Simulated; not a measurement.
# O3PdSr2, a composed functional: a self-consistent calculation at fixed positions

Program: an electronic-structure code (development build), plane waves with its own PAW datasets. The cell is strained, with displaced atoms. It was generated, and needn't be a real material.

## Input

Lengths are in Å, energies in eV and positions fractional. Keys for the starting density, mixing and convergence are left out.

```yaml
crystal:
  lattice:
    - [0.008329, 3.495386, -0.003441]
    - [3.923502, 0.009378, -0.006916]
    - [1.977064, 1.758627, -6.320246]
  atoms:
    - { symbol: O, position: [0.0056, 0.494878, 0.999739] }
    - { symbol: Pd, position: [0.986525, 0.003626, 0.000615], spin: 1.0 }
    - { symbol: O, position: [0.17323, 0.157098, 0.678867] }
    - { symbol: O, position: [0.845538, 0.835155, 0.318863] }
    - { symbol: Sr, position: [0.334707, 0.35619, 0.296201] }
    - { symbol: Sr, position: [0.637534, 0.650047, 0.704761] }
kpoints:
  mp_grid: { grid: [3, 3, 2], shift: [0, 0, 0] }
magnetization:
  spin_polarized: true
scf:
  occupations: { method: fermi_dirac }
hamiltonian:
  pseudopotentials: { kind: paw }
  xc:
    exchange: pbe
    correlation: pbe
    exx: { coeff: 0.311, omega: 0.303 }
basis:
  ecutwfc: 420
```

## Result

The hybrid ran on the mesh above. Its free energy and density were then corrected to a 5×5×3 mesh, by adding the change that a PBE run showed between the two meshes.

- Free energy: -15777.2003 eV per cell, -2629.5334 eV per atom (its zero depends on the PAW datasets)
- Valence electrons: 56
- k-points at the start of the run: 10
- Spin: collinear, with every site's spin moment under 0.01 μB

Electrons near each atom are the smooth valence density's integral over a sphere (radii in Å: O 0.95, Pd 1.40, Sr 1.40). The spheres may overlap, only waves up to 11 Å⁻¹ are summed, and the values aren't ionic charges.

| Atom | Electrons |
|---|---|
| O 1 | 5.82 |
| Pd 2 | 17.83 |
| O 3 | 5.70 |
| O 4 | 5.71 |
| Sr 5 | 8.15 |
| Sr 6 | 8.14 |

Long-wave Fourier components of the smooth valence density, as the integral over the cell of the density times exp(-iG·r), in electrons:

| h k l | d, Å | Re | Im |
|---|---|---|---|
| 0 0 1 | 6.315 | 12.3 | -0.07 |
| 0 1 1 | 3.751 | 6.88 | -0.19 |
| 0 1 0 | 3.743 | 6.65 | -0.20 |
| 1 0 1 | 3.370 | 16.2 | 0.02 |
| 1 0 0 | 3.367 | 16.1 | 0.05 |
| 0 0 2 | 3.158 | 2.34 | -0.11 |
| 0 1 2 | 2.875 | 6.29 | -1.06 |
| 0 1 -1 | 2.865 | 6.21 | -0.64 |
| 1 0 2 | 2.692 | 13.8 | 1.66 |
| 1 0 -1 | 2.687 | 13.8 | 2.01 |
| 1 1 1 | 2.616 | 22.1 | 0.89 |
| 1 -1 0 | 2.604 | 21.9 | 1.51 |
| 1 1 2 | 2.420 | 0.66 | 0.47 |
| 1 1 0 | 2.414 | 0.02 | 0.59 |

This state isn't known to be the ground state.
